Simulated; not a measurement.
# CoFe, PBE: a self-consistent calculation at fixed positions

Program: an electronic-structure code (development build), plane waves with its own PAW datasets. The cell is a known structure type with other elements put in, at an estimated volume, with no exact symmetry. It was generated, and needn't be a real material.

## Input

Lengths are in Å, energies in eV and positions fractional. Keys for the starting density, mixing and convergence are left out.

```yaml
crystal:
  lattice:
    - [2.57722706, -0.04735057, 0.16594022]
    - [0.04347002, 2.57121406, -0.01232566]
    - [-0.04639182, -0.00024022, 3.5873002]
  atoms:
    - { symbol: Co, position: [0.987973806, 0.971930827, 0.008792744], spin: 1.74, spin_axis: [-0.36966, -0.48882, -0.79019] }
    - { symbol: Fe, position: [0.492721232, 0.502736091, 0.521605269], spin: 2.32, spin_axis: [0.88055, -0.27128, 0.38864] }
kpoints:
  mp_grid: { grid: [7, 7, 5], shift: [0.5, 0.0, 0.0] }
magnetization:
  noncollinear: true
  spin_orbit: false
scf:
  occupations: { method: cold, width: 0.232 }
hamiltonian:
  pseudopotentials: { kind: paw }
  xc: pbe
basis:
  ecutwfc: 420
```

## Result

The moments were held by a constraint that the input above leaves out: spin_locking {"lock_directions": true}.

- Free energy: -9606.2330 eV per cell, -4803.1165 eV per atom (its zero depends on the PAW datasets)
- Energy extrapolated to zero smearing: -9606.2372 eV per cell
- Valence electrons: 33
- k-points at the start of the run: 123
- Spin: spinor wavefunctions
- Total spin moment of the cell: about (2.1, -0.7, 0.9) μB

Electrons near each atom are the smooth valence density's integral over a sphere (radii in Å: Co 1.39, Fe 1.40). The spheres may overlap, only waves up to 11 Å⁻¹ are summed, and the values aren't ionic charges. The spin moments are the program's own, under a smooth weight round each atom that overlaps its neighbours', so an atom can show some of a neighbour's spin and they needn't add up to the total.

| Atom | Electrons | Spin moment (x, y, z), μB |
|---|---|---|
| Co 1 | 16.88 | 0.02, -0.01, 0.01 |
| Fe 2 | 15.82 | 2.06, -0.64, 0.91 |

Long-wave Fourier components of the smooth valence density, as its integral over the cell times exp(-iG·r), in electrons:

| h k l | d, Å | Re | Im |
|---|---|---|---|
| 0 0 1 | 3.583 | 1.26 | 0.94 |
| 1 0 0 | 2.580 | 1.18 | 0.40 |
| 0 1 0 | 2.572 | 1.03 | 2.21 |
| 1 0 1 | 2.146 | 19.0 | -0.60 |
| 0 1 -1 | 2.094 | 18.3 | 3.30 |
| 0 1 1 | 2.084 | 18.4 | -0.13 |
| 1 0 -1 | 2.044 | 18.0 | 2.80 |
| 1 -1 0 | 1.823 | 16.3 | -0.41 |
| 1 1 0 | 1.820 | 16.0 | 2.39 |
| 0 0 2 | 1.791 | 15.7 | -2.95 |
| 1 -1 1 | 1.651 | 1.08 | -0.74 |
| 1 1 1 | 1.644 | 1.05 | 2.26 |
| 1 1 -1 | 1.601 | 0.89 | 1.25 |
| 1 -1 -1 | 1.599 | 1.28 | -1.62 |
